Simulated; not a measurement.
# MnTl2O2, a composed functional: a self-consistent calculation at fixed positions

Program: an electronic-structure code (development build), plane waves with its own PAW datasets. The cell is a known structure type with other elements put in, at an estimated volume. It was generated, and needn't be a real material.

## Input

Lengths are in Å, energies in eV and positions fractional. Keys for the starting density, mixing and convergence are left out.

```yaml
crystal:
  lattice:
    - [3.2208814, 0.0, 0.0]
    - [-1.6104402, 2.78936686, 0.0]
    - [-1.6104402, 0.92978929, 8.83784471]
  atoms:
    - { symbol: Mn, position: [0.0, 0.0, 0.0], spin: 4.5 }
    - { symbol: Tl, position: [0.21395, 0.78605, 0.64185], spin: 0.0 }
    - { symbol: Tl, position: [0.78605, 0.21395, 0.35815], spin: 0.0 }
    - { symbol: O, position: [0.37589, 0.62411, 0.12767], spin: 0.0 }
    - { symbol: O, position: [0.62411, 0.37589, 0.87233], spin: 0.0 }
kpoints:
  mp_grid: { grid: [4, 4, 1], shift: [0, 0, 0] }
magnetization:
  spin_polarized: true
scf:
  occupations: { method: fermi_dirac }
hamiltonian:
  pseudopotentials: { kind: paw }
  xc:
    exchange: pbe
    correlation: pbe
    exx: [{ coeff: 0.165, omega: 0.632 }, { coeff: 0.05 }]
basis:
  ecutwfc: 420
```

## Result

The hybrid ran on the mesh above. Its free energy and density were then corrected to a 6×6×2 mesh, by adding the change that a PBE run showed between the two meshes.

- Free energy: -27923.1709 eV per cell, -5584.6342 eV per atom (its zero depends on the PAW datasets)
- Valence electrons: 53
- k-points at the start of the run: 7
- Spin: collinear
- Total spin moment of the cell: about 4.3 μB

Electrons near each atom are the smooth valence density's integral over a sphere (radii in Å: Mn 1.40, Tl 1.40, O 0.95). The spheres may overlap, only waves up to 11 Å⁻¹ are summed, and the values aren't ionic charges. The spin moments are the program's own, from other spheres that don't overlap.

| Atom | Electrons | Spin moment, μB |
|---|---|---|
| Mn 1 | 14.14 | 3.88 |
| Tl 2 | 11.30 | 0.04 |
| Tl 3 | 11.30 | 0.04 |
| O 4 | 5.58 | -0.05 |
| O 5 | 5.58 | -0.05 |

Long-wave Fourier components of the smooth valence density, as its integral over the cell times exp(-iG·r), in electrons:

| h k l | d, Å | Re | Im |
|---|---|---|---|
| 0 0 1 | 8.838 | 7.35 | 0.00 |
| 0 0 2 | 4.419 | 8.02 | 0.00 |
| 0 0 3 | 2.946 | 15.6 | 0.00 |
| 0 1 0 | 2.774 | 6.57 | 0.00 |
| 1 0 0 | 2.774 | 6.57 | 0.00 |
| 1 -1 -1 | 2.774 | 6.57 | 0.00 |
| 0 1 1 | 2.730 | -1.35 | 0.00 |
| 1 0 -1 | 2.730 | -1.35 | 0.00 |
| 1 -1 0 | 2.730 | -1.34 | 0.00 |
| 0 1 -1 | 2.571 | 8.34 | 0.00 |
| 1 0 1 | 2.571 | 8.34 | 0.00 |
| 1 -1 -2 | 2.571 | 8.34 | 0.00 |
| 0 1 2 | 2.469 | 24.5 | 0.00 |
| 1 0 -2 | 2.469 | 24.5 | 0.00 |

This state isn't known to be the ground state.
